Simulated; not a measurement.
# B3N6NaSr4, a composed functional: a self-consistent calculation at fixed positions

Program: an electronic-structure code (development build), plane waves with its own PAW datasets. The cell is strained, with displaced atoms. It was generated, and needn't be a real material.

## Input

Lengths are in Å, energies in eV and positions fractional. Keys for the starting density, mixing and convergence are left out.

```yaml
crystal:
  lattice:
    - [-3.843486, 3.749791, 3.72945]
    - [3.810419, -3.751055, 3.697648]
    - [3.749993, 3.657562, -3.730715]
  atoms:
    - { symbol: B, position: [0.000694, 0.493469, 0.500969] }
    - { symbol: B, position: [0.498344, 0.999969, 0.495543] }
    - { symbol: B, position: [0.509462, 0.500561, 0.996302] }
    - { symbol: "N", position: [0.009196, 0.326714, 0.330248] }
    - { symbol: "N", position: [0.323739, 0.997459, 0.325506] }
    - { symbol: "N", position: [0.009093, 0.680837, 0.680556] }
    - { symbol: "N", position: [0.679983, 0.004931, 0.686099] }
    - { symbol: "N", position: [0.325157, 0.318117, 0.994945] }
    - { symbol: "N", position: [0.673834, 0.675761, 0.992416] }
    - { symbol: Na, position: [0.001841, 0.999072, 0.001567] }
    - { symbol: Sr, position: [0.499111, 0.497691, 0.49974] }
    - { symbol: Sr, position: [0.508504, 0.997776, 0.000902] }
    - { symbol: Sr, position: [0.99815, 0.002753, 0.489796] }
    - { symbol: Sr, position: [0.005298, 0.50391, 0.996349] }
kpoints:
  mp_grid: { grid: [4, 4, 4], shift: [0.5, 0.5, 0.5] }
magnetization:
  spin_polarized: false
scf:
  occupations: { method: fermi_dirac, width: 0.0193 }
  lower_state_search: "off"
hamiltonian:
  pseudopotentials: { kind: paw }
  xc: { exchange: rpw86, correlation: pbe }
basis:
  ecutwfc: 420
```

## Result

- Free energy: -18645.1976 eV per cell, -1331.7998 eV per atom (its zero depends on the PAW datasets)
- Energy extrapolated to zero smearing: -18645.1976 eV per cell
- Valence electrons: 88
- k-points at the start of the run: 32
- Spin: not polarised

Electrons near each atom are the smooth valence density's integral over a sphere (radii in Å: B 1.15, N 1.02, Na 1.40, Sr 1.40). The spheres may overlap, only waves up to 11 Å⁻¹ are summed, and the values aren't ionic charges.

| Atom | Electrons |
|---|---|
| B 1 | 4.51 |
| B 2 | 4.67 |
| B 3 | 4.64 |
| N 4 | 5.17 |
| N 5 | 5.21 |
| N 6 | 5.09 |
| N 7 | 5.09 |
| N 8 | 5.08 |
| N 9 | 5.21 |
| Na 10 | 8.58 |
| Sr 11 | 8.09 |
| Sr 12 | 8.09 |
| Sr 13 | 8.09 |
| Sr 14 | 8.09 |

Long-wave Fourier components of the smooth valence density, as its integral over the cell times exp(-iG·r), in electrons:

| h k l | d, Å | Re | Im |
|---|---|---|---|
| 1 -1 0 | 5.357 | 6.76 | 0.53 |
| 1 0 -1 | 5.321 | 6.72 | 0.95 |
| 0 1 0 | 5.274 | 6.98 | -0.04 |
| 0 1 -1 | 5.245 | 7.04 | 1.56 |
| 1 0 0 | 5.243 | 6.77 | -0.31 |
| 0 0 1 | 5.225 | 6.95 | 0.26 |
| 1 -1 -1 | 3.779 | 0.54 | 0.34 |
| 1 1 -1 | 3.713 | 0.54 | 0.74 |
| 1 -1 1 | 3.703 | 0.53 | -0.59 |
| 2 -1 -1 | 3.101 | -6.05 | 0.20 |
| 1 -2 0 | 3.083 | -5.62 | 0.68 |
| 2 -1 0 | 3.064 | -5.79 | 0.36 |
| 2 0 -1 | 3.060 | -5.54 | -0.67 |
| 1 -2 1 | 3.056 | -4.96 | 0.23 |

This state isn't known to be the ground state.
